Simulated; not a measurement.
# Ti2O4, PBE0: a self-consistent calculation at fixed positions

Program: an electronic-structure code (development build), plane waves with its own PAW datasets. The cell matches entry 1530151 of the Crystallography Open Database, at 1.000 times its volume per atom.

## Input

Lengths are in Å, energies in eV and positions fractional. Keys for the starting density, mixing and convergence are left out.

```yaml
crystal:
  lattice:
    - [-1.89, 1.89, 4.755]
    - [1.89, -1.89, 4.755]
    - [1.89, 1.89, -4.755]
  atoms:
    - { symbol: Ti, position: [0.0, 0.0, 0.0], spin: 1.0 }
    - { symbol: Ti, position: [0.75, 0.25, 0.5], spin: 1.0 }
    - { symbol: O, position: [0.1775, 0.1775, 0.0] }
    - { symbol: O, position: [0.9275, 0.4275, 0.5] }
    - { symbol: O, position: [0.5725, 0.0725, 0.5] }
    - { symbol: O, position: [0.8225, 0.8225, 0.0] }
kpoints:
  mp_grid: { grid: [3, 3, 4], shift: [0, 0, 0] }
magnetization:
  spin_polarized: true
scf:
  occupations: { method: fermi_dirac, width: 0.0625 }
hamiltonian:
  pseudopotentials: { kind: paw }
  xc: pbe0
basis:
  ecutwfc: 420
```

## Result

The hybrid ran on the mesh above. Its free energy and density were then corrected to a 5×5×7 mesh, by adding the change that a PBE run showed between the two meshes.

- Free energy: -7272.4271 eV per cell, -1212.0712 eV per atom (its zero depends on the PAW datasets)
- Valence electrons: 48
- k-points at the start of the run: 14
- Spin: collinear, with every site's spin moment under 0.01 μB

Electrons near each atom are the smooth valence density's integral over a sphere (radii in Å: Ti 1.40, O 0.95). The spheres may overlap, only waves up to 11 Å⁻¹ are summed, and the values aren't ionic charges.

| Atom | Electrons |
|---|---|
| Ti 1 | 12.98 |
| Ti 2 | 12.98 |
| O 3 | 5.96 |
| O 4 | 5.96 |
| O 5 | 5.96 |
| O 6 | 5.96 |

Long-wave Fourier components of the smooth valence density, as its integral over the cell times exp(-iG·r), in electrons:

| h k l | d, Å | Re | Im |
|---|---|---|---|
| 1 0 -1 | 3.513 | 12.3 | -12.3 |
| 0 1 0 | 3.513 | 12.3 | -12.3 |
| 0 1 -1 | 3.513 | 12.3 | 12.3 |
| 1 0 0 | 3.513 | 12.3 | 12.3 |
| 2 1 -2 | 2.429 | -1.71 | -1.71 |
| 1 2 -2 | 2.429 | -1.71 | 1.71 |
| 1 2 -1 | 2.429 | -1.71 | -1.71 |
| 2 1 -1 | 2.429 | -1.71 | 1.71 |
| 2 2 -2 | 2.377 | 7.64 | 0.00 |
| 2 0 -1 | 2.330 | 2.33 | 0.00 |
| 0 2 -1 | 2.330 | 2.33 | 0.00 |
| 1 1 0 | 2.330 | 2.33 | 0.00 |
| 1 1 -2 | 2.330 | 2.33 | 0.00 |
| 1 -1 1 | 1.890 | 20.5 | 0.00 |

This state isn't known to be the ground state. A hybrid can settle in a wrong state on a partly filled d or f shell, so these values are doubtful.
